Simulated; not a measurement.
# Se8Pr6, PBEsol: a self-consistent calculation at fixed positions

Program: an electronic-structure code (development build), plane waves with its own PAW datasets. The cell is strained, with displaced atoms. It was generated, and needn't be a real material.

## Input

Lengths are in Å, energies in eV and positions fractional. Keys for the starting density, mixing and convergence are left out.

```yaml
crystal:
  lattice:
    - [-4.371892, 4.353859, 4.363362]
    - [4.357782, -4.360445, 4.355839]
    - [4.385184, 4.373737, -4.369948]
  atoms:
    - { symbol: Se, position: [0.151686, 0.175731, 0.157257] }
    - { symbol: Se, position: [0.836289, 0.501501, 0.011137] }
    - { symbol: Se, position: [0.482184, 0.997217, 0.323394] }
    - { symbol: Se, position: [0.979947, 0.827348, 0.497769] }
    - { symbol: Se, position: [0.3354, 0.507472, 0.004031] }
    - { symbol: Se, position: [0.65366, 0.662167, 0.656475] }
    - { symbol: Se, position: [0.994262, 0.341025, 0.502706] }
    - { symbol: Se, position: [0.501642, 0.984787, 0.843921] }
    - { symbol: Pr, position: [0.24816, 0.631546, 0.379877] }
    - { symbol: Pr, position: [0.377505, 0.257052, 0.636261] }
    - { symbol: Pr, position: [0.767881, 0.876007, 0.137573] }
    - { symbol: Pr, position: [0.113555, 0.753736, 0.867924] }
    - { symbol: Pr, position: [0.614739, 0.367399, 0.24804] }
    - { symbol: Pr, position: [0.865343, 0.128999, 0.760564] }
kpoints:
  mp_grid: { grid: [3, 3, 3], shift: [0.5, 0.5, 0.5] }
magnetization:
  spin_polarized: false
scf:
  occupations: { method: fermi_dirac }
  lower_state_search: "off"
hamiltonian:
  pseudopotentials: { kind: paw }
  xc: pbesol
basis:
  ecutwfc: 420
```

## Result

- Free energy: -84466.8250 eV per cell, -6033.3446 eV per atom (its zero depends on the PAW datasets)
- Energy extrapolated to zero smearing: -84465.4868 eV per cell
- Valence electrons: 206
- k-points at the start of the run: 14
- Spin: not polarised

Electrons near each atom are the smooth valence density's integral over a sphere (radii in Å: Se 1.40, Pr 1.40). The spheres may overlap, only waves up to 11 Å⁻¹ are summed, and the values aren't ionic charges.

| Atom | Electrons |
|---|---|
| Se 1 | 15.19 |
| Se 2 | 15.18 |
| Se 3 | 15.14 |
| Se 4 | 15.18 |
| Se 5 | 15.14 |
| Se 6 | 15.18 |
| Se 7 | 15.15 |
| Se 8 | 15.16 |
| Pr 9 | 10.47 |
| Pr 10 | 10.44 |
| Pr 11 | 10.46 |
| Pr 12 | 10.46 |
| Pr 13 | 10.46 |
| Pr 14 | 10.46 |

Long-wave Fourier components of the smooth valence density, as the integral over the cell of the density times exp(-iG·r), in electrons:

| h k l | d, Å | Re | Im |
|---|---|---|---|
| 0 0 1 | 6.186 | 1.73 | -1.85 |
| 1 0 -1 | 6.184 | 0.42 | -0.28 |
| 0 1 -1 | 6.173 | 3.12 | -2.28 |
| 1 -1 0 | 6.167 | 0.04 | 1.77 |
| 0 1 0 | 6.164 | -1.90 | 2.22 |
| 1 0 0 | 6.164 | 0.94 | 1.47 |
| 1 -1 -1 | 4.372 | 0.85 | 1.38 |
| 1 -1 1 | 4.364 | -2.73 | 1.62 |
| 1 1 -1 | 4.360 | 0.95 | -2.00 |
| 1 0 -2 | 3.575 | 21.6 | 3.72 |
| 0 1 -2 | 3.571 | -21.8 | -4.98 |
| 1 1 -2 | 3.569 | 20.5 | -1.33 |
| 2 -1 -1 | 3.566 | 18.0 | 1.26 |
| 0 1 1 | 3.566 | -18.9 | -3.57 |

This state isn't known to be the ground state. Spin polarisation was switched off, and a magnetic state may lie much lower.
